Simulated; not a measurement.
# Gd2Ge2Ti2, PBE: a self-consistent calculation at fixed positions

Program: an electronic-structure code (development build), plane waves with its own PAW datasets. The cell is strained, with displaced atoms. It was generated, and needn't be a real material.

## Input

Lengths are in Å, energies in eV and positions fractional. Keys for the starting density, mixing and convergence are left out.

```yaml
crystal:
  lattice:
    - [0.005747, 4.153606, -0.000255]
    - [4.147467, 0.005747, -0.003112]
    - [2.082528, 2.080161, -7.889234]
  atoms:
    - { symbol: Gd, position: [0.280979, 0.337531, 0.389185], spin: 7, spin_axis: [0.20267, 0.61048, -0.76566] }
    - { symbol: Gd, position: [0.679417, 0.634617, 0.648282], spin: 7, spin_axis: [-0.24632, 0.25264, 0.93568] }
    - { symbol: Ge, position: [0.207474, 0.07383, 0.775743] }
    - { symbol: Ge, position: [0.841468, 0.920454, 0.245112] }
    - { symbol: Ti, position: [0.000988, 0.552984, 0.982927], spin: 1, spin_axis: [0.20267, 0.61048, -0.76566] }
    - { symbol: Ti, position: [0.505945, 0.991491, 0.009914], spin: 1, spin_axis: [-0.24632, 0.25264, 0.93568] }
kpoints:
  mp_grid: { grid: [5, 5, 3], shift: [0.0, 0.5, 0.0] }
magnetization:
  noncollinear: true
  spin_orbit: false
scf:
  occupations: { method: methfessel_paxton, width: 0.142 }
hamiltonian:
  pseudopotentials: { kind: paw }
  xc: pbe
basis:
  ecutwfc: 420
```

## Result

- Free energy: -32256.5857 eV per cell, -5376.0976 eV per atom (its zero depends on the PAW datasets)
- Energy extrapolated to zero smearing: -32256.5876 eV per cell
- Valence electrons: 88
- k-points at the start of the run: 38
- Spin: spinor wavefunctions
- Total spin moment of the cell: about (-1.1, 16.9, 4.4) μB

Electrons near each atom are the smooth valence density's integral over a sphere (radii in Å: Gd 1.40, Ge 1.40, Ti 1.40). The spheres may overlap, only waves up to 11 Å⁻¹ are summed, and the values aren't ionic charges. The spin moments are the program's own, under a smooth weight round each atom that overlaps its neighbours', so an atom can show some of a neighbour's spin and they needn't add up to the total.

| Atom | Electrons | Spin moment (x, y, z), μB |
|---|---|---|
| Gd 1 | 15.71 | -0.45, 6.64, 1.73 |
| Gd 2 | 15.74 | -0.45, 6.65, 1.75 |
| Ge 3 | 13.25 | 0.00, 0.00, 0.00 |
| Ge 4 | 13.00 | 0.00, -0.03, -0.01 |
| Ti 5 | 10.82 | -0.04, 0.67, 0.17 |
| Ti 6 | 10.82 | -0.05, 0.71, 0.19 |

Long-wave Fourier components of the smooth valence density, as its integral over the cell times exp(-iG·r), in electrons:

| h k l | d, Å | Re | Im |
|---|---|---|---|
| 0 0 1 | 7.888 | 2.24 | 2.96 |
| 1 0 1 | 4.017 | 8.56 | -2.97 |
| 1 0 0 | 4.017 | 0.96 | -2.13 |
| 0 1 1 | 4.013 | 7.90 | 1.47 |
| 0 1 0 | 4.010 | 5.11 | 2.45 |
| 0 0 2 | 3.944 | -5.91 | 4.00 |
| 1 0 2 | 3.260 | 16.8 | 1.81 |
| 1 0 -1 | 3.259 | 1.75 | 5.33 |
| 0 1 2 | 3.259 | 2.51 | -0.52 |
| 0 1 -1 | 3.254 | 14.6 | 8.10 |
| 1 1 1 | 2.939 | 24.6 | 0.10 |
| 1 -1 0 | 2.931 | 20.3 | -3.57 |
| 1 1 2 | 2.755 | -23.9 | 0.78 |
| 1 1 0 | 2.753 | -25.0 | 0.02 |

This state isn't known to be the ground state.
